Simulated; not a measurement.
# Re2, a composed functional: a self-consistent calculation at fixed positions

Program: an electronic-structure code (development build), plane waves with its own PAW datasets. The cell is a known structure type with other elements put in, at an estimated volume. It was generated, and needn't be a real material.

## Input

Lengths are in Å, energies in eV and positions fractional. Keys for the starting density, mixing and convergence are left out.

```yaml
crystal:
  lattice:
    - [3.44782922, 0.0, 0.0]
    - [-1.72391411, 2.98591148, 0.0]
    - [0.0, -1.99060466, 2.99885866]
  atoms:
    - { symbol: Re, position: [0.23362, 0.46724, 0.70086] }
    - { symbol: Re, position: [0.76638, 0.53276, 0.29914] }
kpoints:
  mp_grid: { grid: [6, 7, 6], shift: [0.0, 0.0, 0.0] }
magnetization:
  spin_polarized: false
scf:
  occupations: { method: cold, width: 0.1662 }
  lower_state_search: "off"
hamiltonian:
  pseudopotentials: { kind: paw }
  xc: { exchange: r2scan, correlation: pbesol }
basis:
  ecutwfc: 500
```

## Result

- Free energy: -21783.6274 eV per cell, -10891.8137 eV per atom (its zero depends on the PAW datasets)
- Energy extrapolated to zero smearing: -21783.6283 eV per cell
- Valence electrons: 30
- k-points at the start of the run: 128
- Spin: not polarised

Electrons near each atom are the smooth valence density's integral over a sphere (radii in Å: Re 1.40). The spheres may overlap, only waves up to 11 Å⁻¹ are summed, and the values aren't ionic charges.

| Atom | Electrons |
|---|---|
| Re 1 | 14.45 |
| Re 2 | 14.45 |

Long-wave Fourier components of the smooth valence density, as its integral over the cell times exp(-iG·r), in electrons:

| h k l | d, Å | Re | Im |
|---|---|---|---|
| 0 0 1 | 2.999 | -5.20 | 0.00 |
| 0 1 -1 | 2.834 | 1.66 | 0.00 |
| 1 0 0 | 2.834 | 1.66 | 0.00 |
| 1 -1 0 | 2.834 | 1.66 | 0.00 |
| 1 0 -1 | 2.488 | -12.8 | 0.00 |
| 1 -1 1 | 2.488 | -12.8 | 0.00 |
| 0 1 0 | 2.488 | -12.9 | 0.00 |
| 0 1 -2 | 1.796 | 6.66 | 0.00 |
| 1 0 1 | 1.796 | 6.66 | 0.00 |
| 1 -1 -1 | 1.796 | 6.67 | 0.00 |
| 1 -2 1 | 1.724 | 6.64 | 0.00 |
| 2 -1 0 | 1.724 | 6.63 | 0.00 |
| 1 1 -1 | 1.724 | 6.64 | 0.00 |
| 0 1 1 | 1.541 | 2.42 | 0.00 |

This state isn't known to be the ground state.
